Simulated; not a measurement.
# Fe2CrB2, PBE0: a self-consistent calculation at fixed positions

Program: an electronic-structure code (development build), plane waves with its own PAW datasets. The cell is a known structure type with other elements put in, at an estimated volume. It was generated, and needn't be a real material.

## Input

Lengths are in Å, energies in eV and positions fractional. Keys for the starting density, mixing and convergence are left out.

```yaml
crystal:
  lattice:
    - [2.867602, 0.0, 0.0]
    - [1.433801, -5.39772, 0.0]
    - [0.0, 0.0, -2.803413]
  atoms:
    - { symbol: Fe, position: [0.14596, 0.70808, 0.0], spin: 4.0 }
    - { symbol: Fe, position: [0.85404, 0.29192, 0.0], spin: 4.0 }
    - { symbol: Cr, position: [0.5, 0.0, 0.5], spin: 3.0 }
    - { symbol: B, position: [0.7068, 0.5864, 0.5], spin: 0.0 }
    - { symbol: B, position: [0.2932, 0.4136, 0.5], spin: 0.0 }
kpoints:
  mp_grid: { grid: [6, 4, 6], shift: [0, 0, 0] }
magnetization:
  spin_polarized: true
scf:
  occupations: { method: fermi_dirac }
hamiltonian:
  pseudopotentials: { kind: paw }
  xc: pbe0
basis:
  ecutwfc: 420
```

## Result

- Free energy: -12646.7974 eV per cell, -2529.3595 eV per atom (its zero depends on the PAW datasets)
- Energy extrapolated to zero smearing: -12646.7937 eV per cell
- Valence electrons: 52
- k-points at the start of the run: 56
- Spin: collinear
- Total spin moment of the cell: about 6.0 μB

Electrons near each atom are the smooth valence density's integral over a sphere (radii in Å: Fe 1.40, Cr 1.40, B 1.15). The spheres may overlap, only waves up to 11 Å⁻¹ are summed, and the values aren't ionic charges. The spin moments are the program's own, from other spheres that don't overlap.

| Atom | Electrons | Spin moment, μB |
|---|---|---|
| Fe 1 | 16.66 | 1.90 |
| Fe 2 | 16.66 | 1.90 |
| Cr 3 | 13.77 | 2.19 |
| B 4 | 3.63 | -0.06 |
| B 5 | 3.63 | -0.06 |

Long-wave Fourier components of the smooth valence density, as its integral over the cell times exp(-iG·r), in electrons:

| h k l | d, Å | Re | Im |
|---|---|---|---|
| 0 1 0 | 5.398 | 0.75 | 0.00 |
| 0 0 1 | 2.803 | 10.6 | 0.00 |
| 1 0 0 | 2.772 | 3.76 | 0.00 |
| 1 1 0 | 2.772 | 3.76 | 0.00 |
| 0 2 0 | 2.699 | -8.76 | 0.00 |
| 0 1 1 | 2.488 | -11.6 | 0.00 |
| 0 1 -1 | 2.488 | -11.6 | 0.00 |
| 1 2 0 | 2.243 | -23.5 | 0.00 |
| 1 -1 0 | 2.243 | -23.5 | 0.00 |
| 1 0 1 | 1.971 | 16.7 | 0.00 |
| 1 0 -1 | 1.971 | 16.7 | 0.00 |
| 1 1 1 | 1.971 | 16.7 | 0.00 |
| 1 1 -1 | 1.971 | 16.7 | 0.00 |
| 0 2 1 | 1.944 | -20.8 | 0.00 |

This state isn't known to be the ground state.
